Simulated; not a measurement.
# Na3HgP2, r2SCAN: a self-consistent calculation at fixed positions

Program: an electronic-structure code (development build), plane waves with its own PAW datasets. The cell is a crystal's, with a point defect. It was generated, and needn't be a real material.

## Input

Lengths are in Å, energies in eV and positions fractional. Keys for the starting density, mixing and convergence are left out.

```yaml
crystal:
  lattice:
    - [5.089873, 0.08436, 0.055635]
    - [-2.471879, 4.192134, -0.048463]
    - [0.045526, -2.863251, 8.51745]
  atoms:
    - { symbol: Na, position: [0.867476, 0.644372, 0.376991] }
    - { symbol: Hg, position: [0.013337, 0.009113, 0.020195] }
    - { symbol: P, position: [0.089932, 0.206882, 0.291944] }
    - { symbol: P, position: [0.912495, 0.79456, 0.738118] }
    - { symbol: Na, position: [0.381777, 0.834198, 0.228696] }
    - { symbol: Na, position: [0.625169, 0.18393, 0.782521] }
kpoints:
  mp_grid: { grid: [4, 5, 2], shift: [0.5, 0.5, 0.5] }
magnetization:
  spin_polarized: false
scf:
  occupations: { method: fermi_dirac }
  lower_state_search: "off"
hamiltonian:
  pseudopotentials: { kind: paw }
  xc: r2scan
total_charge: -1
basis:
  ecutwfc: 500
```

## Result

- Free energy: -19809.6249 eV per cell, -3301.6041 eV per atom (its zero depends on the PAW datasets)
- Energy extrapolated to zero smearing: -19809.6238 eV per cell
- Valence electrons: 58
- k-points at the start of the run: 20
- Spin: not polarised

Electrons near each atom are the smooth valence density's integral over a sphere (radii in Å: Na 1.40, Hg 1.40, P 1.39). The spheres may overlap, only waves up to 11 Å⁻¹ are summed, and the values aren't ionic charges.

| Atom | Electrons |
|---|---|
| Na 1 | 8.32 |
| Hg 2 | 18.84 |
| P 3 | 4.63 |
| P 4 | 4.45 |
| Na 5 | 8.32 |
| Na 6 | 8.30 |

Long-wave Fourier components of the smooth valence density, as its integral over the cell times exp(-iG·r), in electrons:

| h k l | d, Å | Re | Im |
|---|---|---|---|
| 0 0 1 | 8.502 | 13.8 | -8.09 |
| 1 0 0 | 4.372 | 15.6 | 4.36 |
| 0 0 2 | 4.251 | -5.03 | 5.74 |
| 1 -1 0 | 4.220 | 7.49 | -8.17 |
| 0 1 -1 | 4.182 | 8.41 | -5.45 |
| 1 0 -1 | 4.164 | 18.6 | 0.61 |
| 1 -1 1 | 4.101 | 14.8 | 1.62 |
| 0 1 0 | 4.005 | 18.8 | 4.46 |
| 1 0 1 | 3.661 | -0.62 | -9.17 |
| 0 1 -2 | 3.543 | 6.24 | 6.60 |
| 1 -1 -1 | 3.524 | 7.32 | 6.39 |
| 1 -1 2 | 3.325 | 29.6 | -2.51 |
| 1 0 -2 | 3.320 | 26.8 | -2.39 |
| 0 1 1 | 3.241 | 28.7 | -4.18 |

This state isn't known to be the ground state.
